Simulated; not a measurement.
# CuAl2N2, HSE06: a self-consistent calculation at fixed positions

Program: an electronic-structure code (development build), plane waves with its own PAW datasets. The cell is a known structure type with other elements put in, at an estimated volume. It was generated, and needn't be a real material.

## Input

Lengths are in Å, energies in eV and positions fractional. Keys for the starting density, mixing and convergence are left out.

```yaml
crystal:
  lattice:
    - [0.0, 3.225868, 0.0]
    - [3.225868, 0.0, 0.0]
    - [1.612934, 1.612934, -5.506334]
  atoms:
    - { symbol: Cu, position: [0.0, 0.0, 0.0], spin: 1.0 }
    - { symbol: Al, position: [0.34681, 0.34681, 0.30638] }
    - { symbol: Al, position: [0.65319, 0.65319, 0.69362] }
    - { symbol: "N", position: [0.14331, 0.14331, 0.71338] }
    - { symbol: "N", position: [0.85669, 0.85669, 0.28662] }
kpoints:
  mp_grid: { grid: [4, 4, 2], shift: [0, 0, 0] }
magnetization:
  spin_polarized: true
scf:
  occupations: { method: fermi_dirac }
hamiltonian:
  pseudopotentials: { kind: paw }
  xc: hse06
basis:
  ecutwfc: 420
```

## Result

The hybrid ran on the mesh above. Its free energy and density were then corrected to a 6×6×3 mesh, by adding the change that a PBE run showed between the two meshes.

- Free energy: -8465.8918 eV per cell, -1693.1784 eV per atom (its zero depends on the PAW datasets)
- Valence electrons: 35
- k-points at the start of the run: 14
- Spin: collinear, with every site's spin moment under 0.01 μB

Electrons near each atom are the smooth valence density's integral over a sphere (radii in Å: Cu 1.40, Al 1.40, N 1.02). The spheres may overlap, only waves up to 11 Å⁻¹ are summed, and the values aren't ionic charges.

| Atom | Electrons |
|---|---|
| Cu 1 | 20.78 |
| Al 2 | 2.00 |
| Al 3 | 2.00 |
| N 4 | 5.20 |
| N 5 | 5.20 |

Long-wave Fourier components of the smooth valence density, as its integral over the cell times exp(-iG·r), in electrons:

| h k l | d, Å | Re | Im |
|---|---|---|---|
| 0 0 1 | 5.506 | 14.1 | 0.00 |
| 0 1 0 | 3.096 | 18.6 | 0.00 |
| 0 1 1 | 3.096 | 18.6 | 0.00 |
| 1 0 0 | 3.096 | 18.6 | 0.00 |
| 1 0 1 | 3.096 | 18.6 | 0.00 |
| 0 0 2 | 2.753 | 8.00 | 0.00 |
| 0 1 2 | 2.423 | 8.00 | 0.00 |
| 0 1 -1 | 2.423 | 8.00 | 0.00 |
| 1 0 2 | 2.423 | 8.00 | 0.00 |
| 1 0 -1 | 2.423 | 8.00 | 0.00 |
| 1 1 1 | 2.281 | 17.6 | 0.00 |
| 1 -1 0 | 2.281 | 17.6 | 0.00 |
| 1 1 0 | 2.107 | 10.9 | 0.00 |
| 1 1 2 | 2.107 | 10.9 | 0.00 |

This state isn't known to be the ground state.
